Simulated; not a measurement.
# HgS4Si, PBEsol: a self-consistent calculation at fixed positions

Program: an electronic-structure code (development build), plane waves with its own PAW datasets. The cell is a known structure type with other elements put in, at an estimated volume. It was generated, and needn't be a real material.

## Input

Lengths are in Å, energies in eV and positions fractional. Keys for the starting density, mixing and convergence are left out.

```yaml
crystal:
  lattice:
    - [0.0, 0.0, 4.203324]
    - [5.572074, -5.572074, 2.101662]
    - [5.572074, 5.572074, -2.101662]
  atoms:
    - { symbol: Hg, position: [0.0, 0.0, 0.0] }
    - { symbol: S, position: [0.424, 0.014, 0.282] }
    - { symbol: S, position: [0.562, 0.282, 0.986] }
    - { symbol: S, position: [0.156, 0.986, 0.718] }
    - { symbol: S, position: [0.858, 0.718, 0.014] }
    - { symbol: Si, position: [0.75, 0.5, 0.5] }
kpoints:
  mp_grid: { grid: [5, 3, 3], shift: [0.5, 0.5, 0.5] }
magnetization:
  spin_polarized: false
scf:
  occupations: { method: fermi_dirac }
  lower_state_search: "off"
hamiltonian:
  pseudopotentials: { kind: paw }
  xc: pbesol
basis:
  ecutwfc: 420
```

## Result

- Free energy: -17817.2638 eV per cell, -2969.5440 eV per atom (its zero depends on the PAW datasets)
- Energy extrapolated to zero smearing: -17816.9914 eV per cell
- Valence electrons: 48
- k-points at the start of the run: 23
- Spin: not polarised

Electrons near each atom are the smooth valence density's integral over a sphere (radii in Å: Hg 1.40, S 1.32, Si 1.40). The spheres may overlap, only waves up to 11 Å⁻¹ are summed, and the values aren't ionic charges.

| Atom | Electrons |
|---|---|
| Hg 1 | 18.56 |
| S 2 | 4.85 |
| S 3 | 4.85 |
| S 4 | 4.85 |
| S 5 | 4.85 |
| Si 6 | 2.31 |

Long-wave Fourier components of the smooth valence density, as its integral over the cell times exp(-iG·r), in electrons:

| h k l | d, Å | Re | Im |
|---|---|---|---|
| 0 0 1 | 7.880 | 23.9 | 0.00 |
| 0 1 0 | 7.880 | 23.9 | 0.00 |
| 0 1 1 | 5.572 | 15.7 | 0.00 |
| 0 1 -1 | 5.572 | 15.7 | 0.00 |
| 0 0 2 | 3.940 | 16.9 | 0.00 |
| 0 2 0 | 3.940 | 16.9 | 0.00 |
| 1 0 0 | 3.933 | 12.6 | 0.97 |
| 1 0 -1 | 3.933 | 12.6 | -0.97 |
| 1 1 0 | 3.933 | 12.6 | -0.96 |
| 1 1 -1 | 3.933 | 12.6 | 0.97 |
| 0 1 2 | 3.524 | 6.80 | 0.00 |
| 0 1 -2 | 3.524 | 4.22 | 0.00 |
| 0 2 1 | 3.524 | 4.22 | 0.00 |
| 0 2 -1 | 3.524 | 6.80 | 0.00 |

This state isn't known to be the ground state.
